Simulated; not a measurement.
# FeI2, PBE with spin-orbit coupling: a self-consistent calculation at fixed positions

Program: an electronic-structure code (development build), plane waves with its own PAW datasets. The cell matches entry 9009103 of the Crystallography Open Database, at 1.012 times its volume per atom.

## Input

Lengths are in Å, energies in eV and positions fractional. Keys for the starting density, mixing and convergence are left out.

```yaml
crystal:
  lattice:
    - [2.028385, 3.513262, 0.0]
    - [-2.028385, 3.513262, 0.0]
    - [0.0, 0.0, 6.778018]
  atoms:
    - { symbol: Fe, position: [0.0, 0.0, 0.0] }
    - { symbol: I, position: [0.33333, 0.33334, 0.25] }
    - { symbol: I, position: [0.66667, 0.66666, 0.75] }
kpoints:
  mp_grid: { grid: [5, 5, 3], shift: [0.0, 0.0, 0.5] }
magnetization:
  noncollinear: true
  spin_orbit: true
scf:
  occupations: { method: fermi_dirac }
hamiltonian:
  pseudopotentials: { kind: paw_fr }
  xc: pbe
basis:
  ecutwfc: 420
```

## Result

- Free energy: -19511.5401 eV per cell, -6503.8467 eV per atom (its zero depends on the PAW datasets)
- Energy extrapolated to zero smearing: -19511.4631 eV per cell
- Valence electrons: 50
- k-points at the start of the run: 12
- Spin: spinor wavefunctions, with every site's spin moment under 0.01 μB

Electrons near each atom are the smooth valence density's integral over a sphere (radii in Å: Fe 1.40, I 1.40). The spheres may overlap, only waves up to 11 Å⁻¹ are summed, and the values aren't ionic charges.

| Atom | Electrons |
|---|---|
| Fe 1 | 15.11 |
| I 2 | 15.02 |
| I 3 | 15.02 |

Long-wave Fourier components of the smooth valence density, as its integral over the cell times exp(-iG·r), in electrons:

| h k l | d, Å | Re | Im |
|---|---|---|---|
| 0 0 1 | 6.778 | 14.8 | 0.00 |
| 0 1 0 | 3.513 | 0.94 | 0.00 |
| 1 0 0 | 3.513 | 0.94 | 0.00 |
| 1 1 0 | 3.513 | 0.94 | 0.00 |
| 0 0 2 | 3.389 | -10.1 | 0.00 |
| 0 1 1 | 3.119 | -6.43 | 0.00 |
| 0 1 -1 | 3.119 | 29.7 | 0.00 |
| 1 0 1 | 3.119 | -6.43 | 0.00 |
| 1 0 -1 | 3.119 | 29.7 | 0.00 |
| 1 1 1 | 3.119 | 29.7 | 0.00 |
| 1 1 -1 | 3.119 | -6.43 | 0.00 |
| 0 1 2 | 2.439 | 18.2 | 0.00 |
| 0 1 -2 | 2.439 | 18.1 | 0.00 |
| 1 0 2 | 2.439 | 18.2 | 0.00 |

A later search on this cell and these settings reached a state 427 meV per atom lower, so the state above isn't the ground state.
